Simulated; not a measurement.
# Li2GeSeO6, r2SCAN: a self-consistent calculation at fixed positions

Program: an electronic-structure code (development build), plane waves with its own PAW datasets. The cell is a known structure type with other elements put in, then strained and with its atoms displaced. It was generated, and needn't be a real material.

## Input

Lengths are in Å, energies in eV and positions fractional. Keys for the starting density, mixing and convergence are left out.

```yaml
crystal:
  lattice:
    - [2.503296, 4.336252, 0.000105]
    - [-2.503699, 4.336485, -0.00014]
    - [0.000369, -2.890932, 4.788515]
  atoms:
    - { symbol: Li, position: [0.301352, 0.316136, 0.926752] }
    - { symbol: Li, position: [0.043918, 0.012876, 0.08326] }
    - { symbol: Ge, position: [0.503184, 0.483126, 0.516283] }
    - { symbol: Se, position: [0.810323, 0.849641, 0.488841] }
    - { symbol: O, position: [0.863824, 0.637664, 0.732797] }
    - { symbol: O, position: [0.255707, 0.848703, 0.712836] }
    - { symbol: O, position: [0.661036, 0.204177, 0.719883] }
    - { symbol: O, position: [0.139919, 0.448274, 0.278258] }
    - { symbol: O, position: [0.680107, 0.106944, 0.247643] }
    - { symbol: O, position: [0.451132, 0.696534, 0.252329] }
kpoints:
  mp_grid: { grid: [4, 4, 4], shift: [0.0, 0.0, 0.0] }
magnetization:
  spin_polarized: false
scf:
  occupations: { method: fermi_dirac }
  lower_state_search: "off"
hamiltonian:
  pseudopotentials: { kind: paw }
  xc: r2scan
total_charge: 1
basis:
  ecutwfc: 500
```

## Result

- Free energy: -13605.3960 eV per cell, -1360.5396 eV per atom (its zero depends on the PAW datasets)
- Energy extrapolated to zero smearing: -13605.2834 eV per cell
- Valence electrons: 71
- k-points at the start of the run: 36
- Spin: not polarised

Electrons near each atom are the smooth valence density's integral over a sphere (radii in Å: Li 1.40, Ge 1.40, Se 1.40, O 0.95). The spheres may overlap, only waves up to 11 Å⁻¹ are summed, and the values aren't ionic charges.

| Atom | Electrons |
|---|---|
| Li 1 | 2.91 |
| Li 2 | 2.95 |
| Ge 3 | 14.76 |
| Se 4 | 16.10 |
| O 5 | 5.60 |
| O 6 | 5.64 |
| O 7 | 5.85 |
| O 8 | 5.66 |
| O 9 | 5.61 |
| O 10 | 5.56 |

Long-wave Fourier components of the smooth valence density, as its integral over the cell times exp(-iG·r), in electrons:

| h k l | d, Å | Re | Im |
|---|---|---|---|
| 0 0 1 | 4.788 | -24.1 | -0.08 |
| 1 1 -1 | 4.151 | -6.60 | -13.1 |
| 0 1 0 | 4.151 | -3.78 | 9.89 |
| 1 0 0 | 4.151 | -8.30 | 11.2 |
| 0 1 -1 | 3.712 | 6.29 | -10.9 |
| 1 1 0 | 3.712 | 6.66 | 15.6 |
| 1 0 -1 | 3.712 | 9.33 | -14.1 |
| 1 0 1 | 2.766 | 3.96 | -9.50 |
| 1 1 -2 | 2.766 | 5.07 | 13.9 |
| 0 1 1 | 2.766 | 3.15 | -8.52 |
| 1 2 -1 | 2.504 | 10.1 | 1.26 |
| 1 -1 0 | 2.503 | 9.64 | 3.23 |
| 2 1 -1 | 2.503 | 12.3 | 3.87 |
| 0 1 -2 | 2.395 | -2.23 | 4.97 |

This state isn't known to be the ground state.
